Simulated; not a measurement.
# Hg2Yb2, PBE: a self-consistent calculation at fixed positions

Program: an electronic-structure code (development build), plane waves with its own PAW datasets. The cell matches entry 1537666 of the Crystallography Open Database, at 0.969 times its volume per atom.

## Input

Lengths are in Å, energies in eV and positions fractional. Keys for the starting density, mixing and convergence are left out.

```yaml
crystal:
  lattice:
    - [3.6957003, 0.0, 0.0]
    - [0.0, 3.6957003, 0.0]
    - [0.0, 0.0, 7.39140061]
  atoms:
    - { symbol: Hg, position: [0.0, 0.0, 0.0] }
    - { symbol: Hg, position: [0.0, 0.0, 0.5] }
    - { symbol: Yb, position: [0.5, 0.5, 0.25], spin: 1, spin_axis: [0.0, 0.0, 1.0] }
    - { symbol: Yb, position: [0.5, 0.5, 0.75], spin: 1, spin_axis: [0.0, 0.0, 1.0] }
kpoints:
  mp_grid: { grid: [5, 5, 3], shift: [0.5, 0.5, 0.5] }
magnetization:
  noncollinear: true
  spin_orbit: false
scf:
  occupations: { method: fermi_dirac }
hamiltonian:
  pseudopotentials: { kind: paw }
  xc: pbe
basis:
  ecutwfc: 420
```

## Result

- Free energy: -55219.1632 eV per cell, -13804.7908 eV per atom (its zero depends on the PAW datasets)
- Energy extrapolated to zero smearing: -55219.0566 eV per cell
- Valence electrons: 88
- k-points at the start of the run: 12
- Spin: spinor wavefunctions, with every site's spin moment under 0.01 μB

Electrons near each atom are the smooth valence density's integral over a sphere (radii in Å: Hg 1.40, Yb 1.40). The spheres may overlap, only waves up to 11 Å⁻¹ are summed, and the values aren't ionic charges.

| Atom | Electrons |
|---|---|
| Hg 1 | 18.67 |
| Hg 2 | 18.67 |
| Yb 3 | 22.03 |
| Yb 4 | 22.03 |

Long-wave Fourier components of the smooth valence density, as its integral over the cell times exp(-iG·r), in electrons:

| h k l | d, Å | Re | Im |
|---|---|---|---|
| 0 0 2 | 3.696 | -7.52 | 0.00 |
| 0 1 0 | 3.696 | -7.51 | 0.00 |
| 1 0 0 | 3.696 | -7.51 | 0.00 |
| 0 1 2 | 2.613 | 52.0 | 0.00 |
| 0 1 -2 | 2.613 | 52.0 | 0.00 |
| 1 0 2 | 2.613 | 52.0 | 0.00 |
| 1 0 -2 | 2.613 | 52.0 | 0.00 |
| 1 1 0 | 2.613 | 52.0 | 0.00 |
| 1 -1 0 | 2.613 | 52.0 | 0.00 |
| 1 1 2 | 2.134 | -8.66 | 0.00 |
| 1 1 -2 | 2.134 | -8.66 | 0.00 |
| 1 -1 2 | 2.134 | -8.66 | 0.00 |
| 1 -1 -2 | 2.134 | -8.66 | 0.00 |
| 0 0 4 | 1.848 | 35.3 | 0.00 |

This state isn't known to be the ground state.
